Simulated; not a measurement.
# Se2LiV, a composed functional: a self-consistent calculation at fixed positions

Program: an electronic-structure code (development build), plane waves with its own PAW datasets. The cell is a known structure type with other elements put in, at an estimated volume. It was generated, and needn't be a real material.

## Input

Lengths are in Å, energies in eV and positions fractional. Keys for the starting density, mixing and convergence are left out.

```yaml
crystal:
  lattice:
    - [3.485041, 0.0, 0.0]
    - [-1.742521, 3.018139, 0.0]
    - [0.0, 0.0, 6.328293]
  atoms:
    - { symbol: Se, position: [0.3333, 0.6667, 0.235] }
    - { symbol: Se, position: [0.6667, 0.3333, 0.765] }
    - { symbol: Li, position: [0.0, 0.0, 0.5] }
    - { symbol: V, position: [0.0, 0.0, 0.0] }
kpoints:
  mp_grid: { grid: [4, 4, 2], shift: [0, 0, 0] }
magnetization:
  spin_polarized: false
scf:
  occupations: { method: fermi_dirac }
hamiltonian:
  pseudopotentials: { kind: paw }
  xc:
    exchange: pbe
    correlation: pbe
    exx: { coeff: 0.228, omega: 0.235 }
basis:
  ecutwfc: 420
```

## Result

The hybrid ran on the mesh above. Its free energy and density were then corrected to a 6×6×3 mesh, by adding the change that a PBE run showed between the two meshes.

- Free energy: -14060.1478 eV per cell, -3515.0369 eV per atom (its zero depends on the PAW datasets)
- Valence electrons: 48
- k-points at the start of the run: 14
- Spin: not polarised

Electrons near each atom are the smooth valence density's integral over a sphere (radii in Å: Se 1.40, Li 1.40, V 1.40). The spheres may overlap, only waves up to 11 Å⁻¹ are summed, and the values aren't ionic charges.

| Atom | Electrons |
|---|---|
| Se 1 | 15.25 |
| Se 2 | 15.25 |
| Li 3 | 2.88 |
| V 4 | 12.30 |

Long-wave Fourier components of the smooth valence density, as its integral over the cell times exp(-iG·r), in electrons:

| h k l | d, Å | Re | Im |
|---|---|---|---|
| 0 0 1 | 6.328 | 11.7 | 0.00 |
| 0 0 2 | 3.164 | -11.7 | 0.00 |
| 0 1 0 | 3.018 | -0.77 | 0.00 |
| 1 0 0 | 3.018 | -0.77 | 0.00 |
| 1 -1 0 | 3.018 | -0.75 | 0.00 |
| 0 1 1 | 2.724 | 22.6 | 0.00 |
| 0 1 -1 | 2.724 | -12.6 | 0.00 |
| 1 0 1 | 2.724 | -12.6 | 0.00 |
| 1 0 -1 | 2.724 | 22.6 | 0.00 |
| 1 -1 1 | 2.724 | 22.5 | 0.00 |
| 1 -1 -1 | 2.724 | -12.6 | 0.00 |
| 0 1 2 | 2.184 | 18.8 | 0.00 |
| 0 1 -2 | 2.184 | 13.3 | 0.00 |
| 1 0 2 | 2.184 | 13.3 | 0.00 |

This state isn't known to be the ground state.
